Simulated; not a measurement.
# Ta6Br2, PBE with spin-orbit coupling: a self-consistent calculation at fixed positions

Program: an electronic-structure code (development build), plane waves with its own PAW datasets. The cell is a known structure type with other elements put in, at an estimated volume. It was generated, and needn't be a real material.

## Input

Lengths are in Å, energies in eV and positions fractional. Keys for the starting density, mixing and convergence are left out.

```yaml
crystal:
  lattice:
    - [5.307934, 0.0, 0.0]
    - [0.0, 5.307934, 0.0]
    - [0.0, 0.0, 5.307934]
  atoms:
    - { symbol: Ta, position: [0.25, 0.0, 0.5] }
    - { symbol: Ta, position: [0.5, 0.75, 0.0] }
    - { symbol: Ta, position: [0.75, 0.0, 0.5] }
    - { symbol: Ta, position: [0.5, 0.25, 0.0] }
    - { symbol: Ta, position: [0.0, 0.5, 0.75] }
    - { symbol: Ta, position: [0.0, 0.5, 0.25] }
    - { symbol: Br, position: [0.0, 0.0, 0.0] }
    - { symbol: Br, position: [0.5, 0.5, 0.5] }
kpoints:
  mp_grid: { grid: [4, 4, 4], shift: [0.0, 0.0, 0.0] }
magnetization:
  noncollinear: true
  spin_orbit: true
scf:
  occupations: { method: gaussian, width: 0.0851 }
hamiltonian:
  pseudopotentials: { kind: paw_fr }
  xc: pbe
basis:
  ecutwfc: 420
```

## Result

- Free energy: -65290.6382 eV per cell, -8161.3298 eV per atom (its zero depends on the PAW datasets)
- Energy extrapolated to zero smearing: -65290.6307 eV per cell
- Valence electrons: 92
- k-points at the start of the run: 10
- Spin: spinor wavefunctions, with every site's spin moment under 0.01 μB

Electrons near each atom are the smooth valence density's integral over a sphere (radii in Å: Ta 1.40, Br 1.40). The spheres may overlap, only waves up to 11 Å⁻¹ are summed, and the values aren't ionic charges.

| Atom | Electrons |
|---|---|
| Ta 1 | 11.24 |
| Ta 2 | 11.24 |
| Ta 3 | 11.24 |
| Ta 4 | 11.24 |
| Ta 5 | 11.24 |
| Ta 6 | 11.24 |
| Br 7 | 6.22 |
| Br 8 | 6.22 |

Long-wave Fourier components of the smooth valence density, as its integral over the cell times exp(-iG·r), in electrons:

| h k l | d, Å | Re | Im |
|---|---|---|---|
| 0 1 1 | 3.753 | -8.96 | 0.00 |
| 0 1 -1 | 3.753 | -8.96 | 0.00 |
| 1 0 1 | 3.753 | -8.96 | 0.00 |
| 1 0 -1 | 3.753 | -8.96 | 0.00 |
| 1 1 0 | 3.753 | -8.96 | 0.00 |
| 1 -1 0 | 3.753 | -8.96 | 0.00 |
| 0 0 2 | 2.654 | 15.6 | 0.00 |
| 0 2 0 | 2.654 | 15.6 | 0.00 |
| 2 0 0 | 2.654 | 15.6 | 0.00 |
| 0 1 2 | 2.374 | 18.6 | 0.00 |
| 0 1 -2 | 2.374 | 18.6 | 0.00 |
| 0 2 1 | 2.374 | -18.6 | 0.00 |
| 0 2 -1 | 2.374 | -18.6 | 0.00 |
| 1 0 2 | 2.374 | -18.6 | 0.00 |

This state isn't known to be the ground state.
